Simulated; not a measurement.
# Pt2Ga3, PBE: a self-consistent calculation at fixed positions

Program: an electronic-structure code (development build), plane waves with its own PAW datasets. The cell is strained, with displaced atoms. It was generated, and needn't be a real material.

## Input

Lengths are in Å, energies in eV and positions fractional. Keys for the starting density, mixing and convergence are left out.

```yaml
crystal:
  lattice:
    - [4.275935, 0.016989, 0.029523]
    - [-2.123254, 3.641882, -0.035141]
    - [0.036169, -0.02883, 5.135132]
  atoms:
    - { symbol: Pt, position: [0.32778, 0.651242, 0.170169] }
    - { symbol: Pt, position: [0.697296, 0.326051, 0.840652] }
    - { symbol: Ga, position: [0.940573, 0.986052, 0.98946] }
    - { symbol: Ga, position: [0.328271, 0.643767, 0.627614] }
    - { symbol: Ga, position: [0.647583, 0.307032, 0.360305] }
kpoints:
  mp_grid: { grid: [5, 5, 4], shift: [0.5, 0.5, 0.5] }
magnetization:
  spin_polarized: false
scf:
  occupations: { method: fermi_dirac }
  lower_state_search: "off"
hamiltonian:
  pseudopotentials: { kind: paw }
  xc: pbe
basis:
  ecutwfc: 420
```

## Result

- Free energy: -36397.3134 eV per cell, -7279.4627 eV per atom (its zero depends on the PAW datasets)
- Energy extrapolated to zero smearing: -36397.2941 eV per cell
- Valence electrons: 75
- k-points at the start of the run: 50
- Spin: not polarised

Electrons near each atom are the smooth valence density's integral over a sphere (radii in Å: Pt 1.40, Ga 1.40). The spheres may overlap, only waves up to 11 Å⁻¹ are summed, and the values aren't ionic charges.

| Atom | Electrons |
|---|---|
| Pt 1 | 17.31 |
| Pt 2 | 17.31 |
| Ga 3 | 12.50 |
| Ga 4 | 12.29 |
| Ga 5 | 12.25 |

Long-wave Fourier components of the smooth valence density, as its integral over the cell times exp(-iG·r), in electrons:

| h k l | d, Å | Re | Im |
|---|---|---|---|
| 0 0 1 | 5.135 | 11.5 | -0.36 |
| 1 0 0 | 3.703 | -11.6 | 3.67 |
| 1 -1 0 | 3.676 | -14.3 | 5.77 |
| 0 1 0 | 3.650 | -13.0 | -1.57 |
| 1 -1 1 | 3.014 | 11.2 | 1.71 |
| 1 0 1 | 3.012 | 4.49 | 8.41 |
| 1 0 -1 | 2.994 | 16.5 | 1.96 |
| 0 1 -1 | 2.991 | 5.03 | -0.04 |
| 1 -1 -1 | 2.964 | 4.87 | 2.45 |
| 0 1 1 | 2.959 | 13.3 | 0.64 |
| 0 0 2 | 2.567 | -2.45 | 1.58 |
| 2 -1 0 | 2.138 | 33.8 | 1.24 |
| 1 -1 2 | 2.123 | 33.6 | -0.11 |
| 1 1 0 | 2.122 | 34.4 | 6.42 |

This state isn't known to be the ground state.
